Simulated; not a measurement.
# Ge4Lu, a composed functional: a self-consistent calculation at fixed positions

Program: an electronic-structure code (development build), plane waves with its own PAW datasets. The cell is a known structure type with other elements put in, then strained and with its atoms displaced. It was generated, and needn't be a real material.

## Input

Lengths are in Å, energies in eV and positions fractional. Keys for the starting density, mixing and convergence are left out.

```yaml
crystal:
  lattice:
    - [-0.099584, 4.276675, 0.109526]
    - [4.071997, -0.099584, -0.161671]
    - [2.200495, 1.943372, -5.636356]
  atoms:
    - { symbol: Ge, position: [0.380219, 0.322997, 0.224048] }
    - { symbol: Ge, position: [0.558824, 0.644099, 0.759428] }
    - { symbol: Lu, position: [0.003784, 0.93411, 0.997889] }
    - { symbol: Ge, position: [0.763033, 0.260305, 0.489729] }
    - { symbol: Ge, position: [0.273304, 0.737816, 0.442898] }
kpoints:
  mp_grid: { grid: [5, 5, 3], shift: [0.5, 0.0, 0.5] }
magnetization:
  spin_polarized: false
scf:
  occupations: { method: fermi_dirac }
  lower_state_search: "off"
hamiltonian:
  pseudopotentials: { kind: paw }
  xc: { exchange: b88, correlation: lda }
basis:
  ecutwfc: 420
```

## Result

- Free energy: -32210.8598 eV per cell, -6442.1720 eV per atom (its zero depends on the PAW datasets)
- Energy extrapolated to zero smearing: -32210.8134 eV per cell
- Valence electrons: 81
- k-points at the start of the run: 38
- Spin: not polarised

Electrons near each atom are the smooth valence density's integral over a sphere (radii in Å: Ge 1.40, Lu 1.40). The spheres may overlap, only waves up to 11 Å⁻¹ are summed, and the values aren't ionic charges.

| Atom | Electrons |
|---|---|
| Ge 1 | 13.38 |
| Ge 2 | 13.17 |
| Lu 3 | 22.83 |
| Ge 4 | 13.11 |
| Ge 5 | 13.26 |

Long-wave Fourier components of the smooth valence density, as its integral over the cell times exp(-iG·r), in electrons:

| h k l | d, Å | Re | Im |
|---|---|---|---|
| 0 0 1 | 5.592 | 0.78 | -4.69 |
| 1 0 0 | 4.055 | 0.41 | -4.02 |
| 1 0 1 | 3.925 | 3.61 | -3.82 |
| 0 1 1 | 3.913 | 2.71 | 6.04 |
| 0 1 0 | 3.726 | 4.42 | 6.56 |
| 1 -1 0 | 3.010 | 13.8 | -3.47 |
| 1 0 -1 | 2.878 | 28.1 | -0.55 |
| 1 1 1 | 2.878 | 14.5 | 11.1 |
| 0 1 2 | 2.856 | 15.0 | 5.60 |
| 0 0 2 | 2.796 | 14.5 | 5.86 |
| 1 -1 -1 | 2.757 | 41.3 | -12.5 |
| 1 0 2 | 2.743 | 33.3 | 5.25 |
| 0 1 -1 | 2.648 | 27.3 | 7.22 |
| 1 1 2 | 2.581 | 33.7 | 13.0 |

This state isn't known to be the ground state.
